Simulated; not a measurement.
# PbVO3, a composed functional: a self-consistent calculation at fixed positions

Program: an electronic-structure code (development build), plane waves with its own PAW datasets. The cell is a known structure type with other elements put in, at an estimated volume. It was generated, and needn't be a real material.

## Input

Lengths are in Å, energies in eV and positions fractional. Keys for the starting density, mixing and convergence are left out.

```yaml
crystal:
  lattice:
    - [3.88587657, 0.0, 0.0]
    - [0.0, 3.88587657, 0.0]
    - [0.0, 0.0, 3.95060354]
  atoms:
    - { symbol: Pb, position: [0.0, 0.0, 0.0] }
    - { symbol: V, position: [0.5, 0.5, 0.523], spin: 2.0 }
    - { symbol: O, position: [0.5, 0.5, 0.061] }
    - { symbol: O, position: [0.5, 0.0, 0.563] }
    - { symbol: O, position: [0.0, 0.5, 0.563] }
kpoints:
  mp_grid: { grid: [5, 5, 5], shift: [0, 0, 0] }
magnetization:
  spin_polarized: true
scf:
  occupations: { method: fermi_dirac, width: 0.0523 }
hamiltonian:
  pseudopotentials: { kind: paw }
  xc:
    exchange: hjs_pbesol
    correlation: pbesol
    exx: { coeff: 0.16, omega: 0.296 }
basis:
  ecutwfc: 420
```

## Result

- Free energy: -16359.1459 eV per cell, -3271.8292 eV per atom (its zero depends on the PAW datasets)
- Energy extrapolated to zero smearing: -16359.1429 eV per cell
- Valence electrons: 45
- k-points at the start of the run: 18
- Spin: collinear
- Total spin moment of the cell: about 1.0 μB

Electrons near each atom are the smooth valence density's integral over a sphere (radii in Å: Pb 1.40, V 1.40, O 0.95). The spheres may overlap, only waves up to 11 Å⁻¹ are summed, and the values aren't ionic charges. The spin moments are the program's own, from other spheres that don't overlap.

| Atom | Electrons | Spin moment, μB |
|---|---|---|
| Pb 1 | 11.79 | -0.01 |
| V 2 | 13.24 | 0.82 |
| O 3 | 5.69 | -0.05 |
| O 4 | 5.69 | -0.04 |
| O 5 | 5.69 | -0.04 |

Long-wave Fourier components of the smooth valence density, as its integral over the cell times exp(-iG·r), in electrons:

| h k l | d, Å | Re | Im |
|---|---|---|---|
| 0 0 1 | 3.951 | -4.87 | 3.37 |
| 0 1 0 | 3.886 | -5.36 | 0.00 |
| 1 0 0 | 3.886 | -5.36 | 0.00 |
| 0 1 1 | 2.770 | 10.5 | 0.48 |
| 0 1 -1 | 2.770 | 10.5 | -0.48 |
| 1 0 1 | 2.770 | 10.5 | 0.48 |
| 1 0 -1 | 2.770 | 10.5 | -0.48 |
| 1 1 0 | 2.748 | 10.2 | 0.00 |
| 1 -1 0 | 2.748 | 10.2 | 0.00 |
| 1 1 1 | 2.256 | 8.62 | -3.14 |
| 1 1 -1 | 2.256 | 8.62 | 3.14 |
| 1 -1 1 | 2.256 | 8.62 | -3.14 |
| 1 -1 -1 | 2.256 | 8.62 | 3.14 |
| 0 0 2 | 1.975 | 15.8 | -7.87 |

This state isn't known to be the ground state.
